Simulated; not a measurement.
# MgP2O8Tm, r2SCAN: a self-consistent calculation at fixed positions

Program: an electronic-structure code (development build), plane waves with its own PAW datasets. The cell is a known structure type with other elements put in, at an estimated volume. It was generated, and needn't be a real material.

## Input

Lengths are in Å, energies in eV and positions fractional. Keys for the starting density, mixing and convergence are left out.

```yaml
crystal:
  lattice:
    - [5.015538, 0.0, 0.0]
    - [-2.507769, 4.343584, 0.0]
    - [0.0, 0.0, 7.518258]
  atoms:
    - { symbol: Mg, position: [0.0, 0.0, 0.0] }
    - { symbol: P, position: [0.3333, 0.6667, 0.732] }
    - { symbol: P, position: [0.6667, 0.3333, 0.268] }
    - { symbol: O, position: [0.3333, 0.6667, 0.9298] }
    - { symbol: O, position: [0.6667, 0.3333, 0.0702] }
    - { symbol: Tm, position: [0.0, 0.0, 0.5] }
    - { symbol: O, position: [0.1745, 0.349, 0.6655] }
    - { symbol: O, position: [0.651, 0.8255, 0.6655] }
    - { symbol: O, position: [0.1745, 0.8255, 0.6655] }
    - { symbol: O, position: [0.349, 0.1745, 0.3345] }
    - { symbol: O, position: [0.8255, 0.651, 0.3345] }
    - { symbol: O, position: [0.8255, 0.1745, 0.3345] }
kpoints:
  mp_grid: { grid: [4, 4, 3], shift: [0.0, 0.0, 0.0] }
magnetization:
  spin_polarized: false
scf:
  occupations: { method: fermi_dirac }
  lower_state_search: standard
hamiltonian:
  pseudopotentials: { kind: paw }
  xc: r2scan
basis:
  ecutwfc: 500
```

## Result

- Free energy: -20919.2572 eV per cell, -1743.2714 eV per atom (its zero depends on the PAW datasets)
- Energy extrapolated to zero smearing: -20919.0971 eV per cell
- Valence electrons: 91
- k-points at the start of the run: 17
- Spin: not polarised

Electrons near each atom are the smooth valence density's integral over a sphere (radii in Å: Mg 1.40, P 1.39, O 0.95, Tm 1.40). The spheres may overlap, only waves up to 11 Å⁻¹ are summed, and the values aren't ionic charges.

| Atom | Electrons |
|---|---|
| Mg 1 | 8.17 |
| P 2 | 11.25 |
| P 3 | 11.25 |
| O 4 | 5.90 |
| O 5 | 5.90 |
| Tm 6 | 22.14 |
| O 7 | 6.09 |
| O 8 | 6.09 |
| O 9 | 6.09 |
| O 10 | 6.09 |
| O 11 | 6.09 |
| O 12 | 6.09 |

Long-wave Fourier components of the smooth valence density, as its integral over the cell times exp(-iG·r), in electrons:

| h k l | d, Å | Re | Im |
|---|---|---|---|
| 0 0 1 | 7.518 | -20.2 | 0.00 |
| 0 1 0 | 4.344 | 21.7 | 0.00 |
| 1 0 0 | 4.344 | 21.7 | 0.00 |
| 1 -1 0 | 4.344 | 21.7 | 0.00 |
| 0 1 1 | 3.761 | -32.3 | 0.00 |
| 0 1 -1 | 3.761 | -0.05 | 0.00 |
| 1 0 1 | 3.761 | -0.05 | 0.00 |
| 1 0 -1 | 3.761 | -32.3 | 0.00 |
| 1 -1 1 | 3.761 | -32.3 | 0.00 |
| 1 -1 -1 | 3.761 | -0.06 | 0.00 |
| 0 0 2 | 3.759 | 12.1 | 0.00 |
| 0 1 2 | 2.842 | 21.0 | 0.00 |
| 0 1 -2 | 2.842 | 16.9 | 0.00 |
| 1 0 2 | 2.842 | 16.9 | 0.00 |

This state isn't known to be the ground state.
